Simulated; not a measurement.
# WBa2O6Ru, PBE: a self-consistent calculation at fixed positions

Program: an electronic-structure code (development build), plane waves with its own PAW datasets. The cell is a known structure type with other elements put in, then strained and with its atoms displaced. It was generated, and needn't be a real material.

## Input

Lengths are in Å, energies in eV and positions fractional. Keys for the starting density, mixing and convergence are left out.

```yaml
crystal:
  lattice:
    - [-0.067806, 4.227776, 4.092407]
    - [4.131361, 0.029813, 3.994789]
    - [4.160105, 4.158902, 0.001069]
  atoms:
    - { symbol: W, position: [0.002665, 0.000119, 0.98863] }
    - { symbol: Ba, position: [0.251101, 0.247486, 0.255899] }
    - { symbol: Ba, position: [0.750957, 0.752698, 0.756555] }
    - { symbol: O, position: [0.750277, 0.2521, 0.248469] }
    - { symbol: O, position: [0.241579, 0.752492, 0.252727] }
    - { symbol: O, position: [0.2453, 0.772502, 0.74623] }
    - { symbol: O, position: [0.748606, 0.244418, 0.760131] }
    - { symbol: O, position: [0.248667, 0.24537, 0.742705] }
    - { symbol: O, position: [0.764488, 0.745379, 0.244909] }
    - { symbol: Ru, position: [0.498382, 0.510875, 0.506343] }
kpoints:
  mp_grid: { grid: [4, 4, 4], shift: [0.0, 0.0, 0.0] }
magnetization:
  spin_polarized: false
scf:
  occupations: { method: fermi_dirac }
  lower_state_search: "off"
hamiltonian:
  pseudopotentials: { kind: paw }
  xc: pbe
basis:
  ecutwfc: 420
```

## Result

- Free energy: -31573.9728 eV per cell, -3157.3973 eV per atom (its zero depends on the PAW datasets)
- Energy extrapolated to zero smearing: -31573.9593 eV per cell
- Valence electrons: 86
- k-points at the start of the run: 36
- Spin: not polarised

Electrons near each atom are the smooth valence density's integral over a sphere (radii in Å: W 1.40, Ba 1.40, O 0.95, Ru 1.40). The spheres may overlap, only waves up to 11 Å⁻¹ are summed, and the values aren't ionic charges.

| Atom | Electrons |
|---|---|
| W 1 | 12.74 |
| Ba 2 | 7.39 |
| Ba 3 | 7.39 |
| O 4 | 5.63 |
| O 5 | 5.64 |
| O 6 | 5.70 |
| O 7 | 5.68 |
| O 8 | 5.69 |
| O 9 | 5.70 |
| Ru 10 | 15.23 |

Long-wave Fourier components of the smooth valence density, as its integral over the cell times exp(-iG·r), in electrons:

| h k l | d, Å | Re | Im |
|---|---|---|---|
| 1 0 0 | 4.862 | -1.50 | -0.30 |
| 1 1 1 | 4.757 | -1.35 | 1.74 |
| 0 0 1 | 4.755 | -2.35 | 1.16 |
| 0 1 0 | 4.709 | -1.26 | 0.78 |
| 0 1 1 | 4.179 | 20.9 | 0.83 |
| 1 0 1 | 4.177 | 20.9 | 1.06 |
| 1 1 0 | 4.041 | 20.8 | -0.88 |
| 1 -1 0 | 2.968 | 14.3 | -1.04 |
| 1 1 2 | 2.941 | 13.9 | 0.23 |
| 2 1 1 | 2.940 | 14.1 | -1.36 |
| 1 0 -1 | 2.939 | 14.1 | 1.44 |
| 1 2 1 | 2.872 | 13.5 | -0.78 |
| 0 1 -1 | 2.871 | 13.4 | -1.68 |
| 1 -1 -1 | 2.540 | -2.23 | -1.58 |

This state isn't known to be the ground state.
